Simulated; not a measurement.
# Rh2Se6, HSE06: a self-consistent calculation at fixed positions

Program: an electronic-structure code (development build), plane waves with its own PAW datasets. The cell is a known structure type with other elements put in, at an estimated volume. It was generated, and needn't be a real material.

## Input

Lengths are in Å, energies in eV and positions fractional. Keys for the starting density, mixing and convergence are left out.

```yaml
crystal:
  lattice:
    - [0.0, -3.433516, 5.060081]
    - [2.782336, -2.011855, -5.060081]
    - [3.93745, 2.011855, 5.060081]
  atoms:
    - { symbol: Rh, position: [0.0, 0.0, 0.0] }
    - { symbol: Rh, position: [0.5, 0.5, 0.5] }
    - { symbol: Se, position: [0.417, 0.917, 0.75] }
    - { symbol: Se, position: [0.083, 0.25, 0.75] }
    - { symbol: Se, position: [0.75, 0.583, 0.75] }
    - { symbol: Se, position: [0.583, 0.083, 0.25] }
    - { symbol: Se, position: [0.917, 0.75, 0.25] }
    - { symbol: Se, position: [0.25, 0.417, 0.25] }
kpoints:
  mp_grid: { grid: [2, 2, 2], shift: [0, 0, 0] }
magnetization:
  spin_polarized: false
scf:
  occupations: { method: fermi_dirac, width: 0.0126 }
hamiltonian:
  pseudopotentials: { kind: paw }
  xc: hse06
basis:
  ecutwfc: 420
```

## Result

The hybrid ran on the mesh above. Its free energy and density were then corrected to a 4×4×3 mesh, by adding the change that a PBE run showed between the two meshes.

- Free energy: -45631.9547 eV per cell, -5703.9943 eV per atom (its zero depends on the PAW datasets)
- Valence electrons: 130
- k-points at the start of the run: 4
- Spin: not polarised

Electrons near each atom are the smooth valence density's integral over a sphere (radii in Å: Rh 1.40, Se 1.40). The spheres may overlap, only waves up to 11 Å⁻¹ are summed, and the values aren't ionic charges.

| Atom | Electrons |
|---|---|
| Rh 1 | 16.40 |
| Rh 2 | 16.40 |
| Se 3 | 14.80 |
| Se 4 | 14.80 |
| Se 5 | 14.80 |
| Se 6 | 14.80 |
| Se 7 | 14.80 |
| Se 8 | 14.80 |

Long-wave Fourier components of the smooth valence density, as its integral over the cell times exp(-iG·r), in electrons:

| h k l | d, Å | Re | Im |
|---|---|---|---|
| 0 1 -1 | 4.506 | 27.0 | 0.00 |
| 1 -1 0 | 4.506 | 27.0 | 0.00 |
| 1 0 1 | 4.506 | 27.0 | 0.00 |
| 0 1 1 | 3.333 | 23.2 | 0.00 |
| 1 0 -1 | 3.333 | 23.2 | 0.00 |
| 1 -1 2 | 3.333 | 23.2 | 0.00 |
| 1 -2 1 | 3.058 | -11.0 | 0.00 |
| 2 -1 1 | 3.058 | -11.0 | 0.00 |
| 1 1 0 | 3.058 | -11.0 | 0.00 |
| 0 0 2 | 2.859 | -42.4 | 0.00 |
| 1 -2 0 | 2.696 | -52.0 | 0.00 |
| 1 -2 2 | 2.696 | 52.0 | 0.00 |
| 1 1 -1 | 2.696 | -52.0 | 0.00 |
| 2 -1 0 | 2.696 | 52.0 | 0.00 |

This state isn't known to be the ground state.
